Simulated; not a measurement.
# Ru8Zr8, PBE: a self-consistent calculation at fixed positions

Program: an electronic-structure code (development build), plane waves with its own PAW datasets. The cell is disordered. It was generated, and needn't be a real material.

## Input

Lengths are in Å, energies in eV and positions fractional. Keys for the starting density, mixing and convergence are left out.

```yaml
crystal:
  lattice:
    - [6.331103, -0.42968, 0.545491]
    - [-0.34113, 6.947327, 0.094114]
    - [0.169361, 0.174811, 6.580837]
  atoms:
    - { symbol: Ru, position: [0.908044, 0.527697, 0.895277] }
    - { symbol: Ru, position: [0.532693, 0.012403, 0.684331] }
    - { symbol: Ru, position: [0.580638, 0.292523, 0.903975] }
    - { symbol: Ru, position: [0.815469, 0.793548, 0.671804] }
    - { symbol: Ru, position: [0.217795, 0.337021, 0.04317] }
    - { symbol: Ru, position: [0.16749, 0.854427, 0.795597] }
    - { symbol: Ru, position: [0.876206, 0.744647, 0.187073] }
    - { symbol: Ru, position: [0.299821, 0.304116, 0.670217] }
    - { symbol: Zr, position: [0.056945, 0.070406, 0.460208] }
    - { symbol: Zr, position: [0.878113, 0.372684, 0.283217] }
    - { symbol: Zr, position: [0.28546, 0.872532, 0.164583] }
    - { symbol: Zr, position: [0.46292, 0.640145, 0.875052] }
    - { symbol: Zr, position: [0.129771, 0.618315, 0.499903] }
    - { symbol: Zr, position: [0.925129, 0.125277, 0.87236] }
    - { symbol: Zr, position: [0.561782, 0.582117, 0.456941] }
    - { symbol: Zr, position: [0.464724, 0.217042, 0.303598] }
kpoints:
  mp_grid: { grid: [3, 3, 3], shift: [0.0, 0.5, 0.0] }
magnetization:
  spin_polarized: false
scf:
  occupations: { method: fermi_dirac }
  lower_state_search: "off"
hamiltonian:
  pseudopotentials: { kind: paw }
  xc: pbe
basis:
  ecutwfc: 420
```

## Result

- Free energy: -80492.8547 eV per cell, -5030.8034 eV per atom (its zero depends on the PAW datasets)
- Energy extrapolated to zero smearing: -80492.5657 eV per cell
- Valence electrons: 224
- k-points at the start of the run: 14
- Spin: not polarised

Electrons near each atom are the smooth valence density's integral over a sphere (radii in Å: Ru 1.40, Zr 1.40). The spheres may overlap, only waves up to 11 Å⁻¹ are summed, and the values aren't ionic charges.

| Atom | Electrons |
|---|---|
| Ru 1 | 15.43 |
| Ru 2 | 15.31 |
| Ru 3 | 15.62 |
| Ru 4 | 15.73 |
| Ru 5 | 15.57 |
| Ru 6 | 15.65 |
| Ru 7 | 15.22 |
| Ru 8 | 15.61 |
| Zr 9 | 10.46 |
| Zr 10 | 10.54 |
| Zr 11 | 10.38 |
| Zr 12 | 10.50 |
| Zr 13 | 10.45 |
| Zr 14 | 10.38 |
| Zr 15 | 10.46 |
| Zr 16 | 10.55 |

Long-wave Fourier components of the smooth valence density, as its integral over the cell times exp(-iG·r), in electrons:

| h k l | d, Å | Re | Im |
|---|---|---|---|
| 0 1 0 | 6.901 | -8.18 | -0.52 |
| 0 0 1 | 6.537 | 11.2 | 32.7 |
| 1 0 0 | 6.285 | 8.27 | -9.09 |
| 1 -1 0 | 4.952 | 13.0 | -28.7 |
| 0 1 1 | 4.874 | -15.4 | 1.23 |
| 1 0 1 | 4.815 | 6.75 | -9.52 |
| 0 1 -1 | 4.627 | -8.24 | -20.2 |
| 1 1 0 | 4.392 | -16.2 | 14.5 |
| 1 0 -1 | 4.292 | 4.05 | 10.3 |
| 1 -1 1 | 4.052 | -15.6 | -3.77 |
| 1 1 1 | 3.853 | -8.19 | -3.98 |
| 1 -1 -1 | 3.850 | -5.84 | -8.29 |
| 1 1 -1 | 3.468 | 14.6 | -3.52 |
| 0 2 0 | 3.450 | -24.3 | 11.3 |

This state isn't known to be the ground state.
